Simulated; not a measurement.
# Pd2GdYO4, r2SCAN: a self-consistent calculation at fixed positions

Program: an electronic-structure code (development build), plane waves with its own PAW datasets. The cell is a crystal's, with a point defect. It was generated, and needn't be a real material.

## Input

Lengths are in Å, energies in eV and positions fractional. Keys for the starting density, mixing and convergence are left out.

```yaml
crystal:
  lattice:
    - [1.673304, 2.902071, 0.02245]
    - [-1.72277, 2.930631, -0.030498]
    - [0.183047, -0.016064, 11.617103]
  atoms:
    - { symbol: Pd, position: [0.319446, 0.336983, 0.245867] }
    - { symbol: Pd, position: [0.639091, 0.670647, 0.745883] }
    - { symbol: Gd, position: [0.007183, 0.997443, 0.999795] }
    - { symbol: "Y", position: [0.001144, 0.001447, 0.49683] }
    - { symbol: O, position: [0.337712, 0.328741, 0.078092] }
    - { symbol: O, position: [0.652502, 0.682868, 0.583111] }
    - { symbol: O, position: [0.311454, 0.344721, 0.417368] }
    - { symbol: O, position: [0.651113, 0.670701, 0.919191] }
kpoints:
  mp_grid: { grid: [6, 6, 2], shift: [0.0, 0.0, 0.0] }
magnetization:
  spin_polarized: false
scf:
  occupations: { method: fermi_dirac }
  lower_state_search: standard
hamiltonian:
  pseudopotentials: { kind: paw }
  xc: r2scan
total_charge: 1
basis:
  ecutwfc: 500
```

## Result

- Free energy: -29462.4806 eV per cell, -3682.8101 eV per atom (its zero depends on the PAW datasets)
- Energy extrapolated to zero smearing: -29462.4075 eV per cell
- Valence electrons: 88
- k-points at the start of the run: 40
- Spin: not polarised

Electrons near each atom are the smooth valence density's integral over a sphere (radii in Å: Pd 1.40, Gd 1.40, Y 1.40, O 0.95). The spheres may overlap, only waves up to 11 Å⁻¹ are summed, and the values aren't ionic charges.

| Atom | Electrons |
|---|---|
| Pd 1 | 17.21 |
| Pd 2 | 17.26 |
| Gd 3 | 16.25 |
| Y 4 | 9.29 |
| O 5 | 5.82 |
| O 6 | 5.82 |
| O 7 | 5.81 |
| O 8 | 5.79 |

Long-wave Fourier components of the smooth valence density, as its integral over the cell times exp(-iG·r), in electrons:

| h k l | d, Å | Re | Im |
|---|---|---|---|
| 0 0 1 | 11.613 | 6.93 | -0.08 |
| 0 0 2 | 5.806 | 3.90 | -1.15 |
| 0 0 3 | 3.871 | 6.42 | -0.33 |
| 0 1 0 | 2.955 | -4.47 | 0.74 |
| 1 1 0 | 2.916 | -3.97 | -1.75 |
| 1 0 0 | 2.913 | -5.83 | -2.74 |
| 0 0 4 | 2.903 | 30.1 | 2.73 |
| 0 1 -1 | 2.884 | 31.9 | -1.31 |
| 0 1 1 | 2.845 | -21.5 | 0.03 |
| 1 0 1 | 2.842 | -21.3 | -3.74 |
| 1 1 -1 | 2.830 | -21.3 | -1.90 |
| 1 1 1 | 2.827 | 32.0 | 2.46 |
| 1 0 -1 | 2.808 | 29.8 | 2.43 |
| 0 1 -2 | 2.665 | 20.0 | -0.24 |

This state isn't known to be the ground state.
